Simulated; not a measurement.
# Pr3Mg3Pt3, PBE: a self-consistent calculation at fixed positions

Program: an electronic-structure code (development build), plane waves with its own PAW datasets. The cell is a crystal's, with a point defect. It was generated, and needn't be a real material.

## Input

Lengths are in Å, energies in eV and positions fractional. Keys for the starting density, mixing and convergence are left out.

```yaml
crystal:
  lattice:
    - [7.513457, -0.131841, 0.139214]
    - [-3.870906, 6.606118, 0.051036]
    - [0.076359, 0.07641, 4.108532]
  atoms:
    - { symbol: Pr, position: [0.566535, 0.981718, 0.014398] }
    - { symbol: Pr, position: [0.397929, 0.371612, 0.00443] }
    - { symbol: Pr, position: [0.993089, 0.590002, 0.030673] }
    - { symbol: Mg, position: [0.247519, 0.023315, 0.613405] }
    - { symbol: Mg, position: [0.733279, 0.768934, 0.546187] }
    - { symbol: Pt, position: [0.973863, 0.226965, 0.55364] }
    - { symbol: Pt, position: [0.981058, 0.012151, 0.039294] }
    - { symbol: Pt, position: [0.701146, 0.36477, 0.495875] }
    - { symbol: Mg, position: [0.330719, 0.679018, 0.577764] }
kpoints:
  mp_grid: { grid: [3, 3, 5], shift: [0.5, 0.5, 0.0] }
magnetization:
  spin_polarized: false
scf:
  occupations: { method: fermi_dirac }
  lower_state_search: "off"
hamiltonian:
  pseudopotentials: { kind: paw }
  xc: pbe
basis:
  ecutwfc: 420
```

## Result

- Free energy: -64146.3607 eV per cell, -7127.3734 eV per atom (its zero depends on the PAW datasets)
- Energy extrapolated to zero smearing: -64145.6884 eV per cell
- Valence electrons: 123
- k-points at the start of the run: 23
- Spin: not polarised

Electrons near each atom are the smooth valence density's integral over a sphere (radii in Å: Pr 1.40, Mg 1.40, Pt 1.40). The spheres may overlap, only waves up to 11 Å⁻¹ are summed, and the values aren't ionic charges.

| Atom | Electrons |
|---|---|
| Pr 1 | 10.50 |
| Pr 2 | 10.47 |
| Pr 3 | 10.51 |
| Mg 4 | 9.15 |
| Mg 5 | 9.11 |
| Pt 6 | 16.94 |
| Pt 7 | 17.10 |
| Pt 8 | 17.02 |
| Mg 9 | 9.23 |

Long-wave Fourier components of the smooth valence density, as the integral over the cell of the density times exp(-iG·r), in electrons:

| h k l | d, Å | Re | Im |
|---|---|---|---|
| 1 -1 0 | 6.612 | 4.85 | 3.50 |
| 0 1 0 | 6.534 | 8.15 | -14.1 |
| 1 0 0 | 6.410 | 14.1 | 10.3 |
| 0 0 1 | 4.104 | -10.5 | 9.80 |
| 1 -2 0 | 3.828 | 18.1 | 11.5 |
| 2 -1 0 | 3.753 | 12.0 | 6.85 |
| 1 1 0 | 3.710 | 15.2 | -12.1 |
| 1 0 1 | 3.540 | 9.34 | -10.5 |
| 0 1 1 | 3.537 | 10.8 | 9.12 |
| 1 -1 1 | 3.510 | 6.89 | -2.27 |
| 1 -1 -1 | 3.465 | 12.3 | -1.00 |
| 0 1 -1 | 3.417 | 11.5 | 4.66 |
| 1 0 -1 | 3.379 | -2.88 | -7.33 |
| 2 -2 0 | 3.306 | 2.01 | 6.54 |

This state isn't known to be the ground state. Spin polarisation was switched off, and a magnetic state may lie much lower.
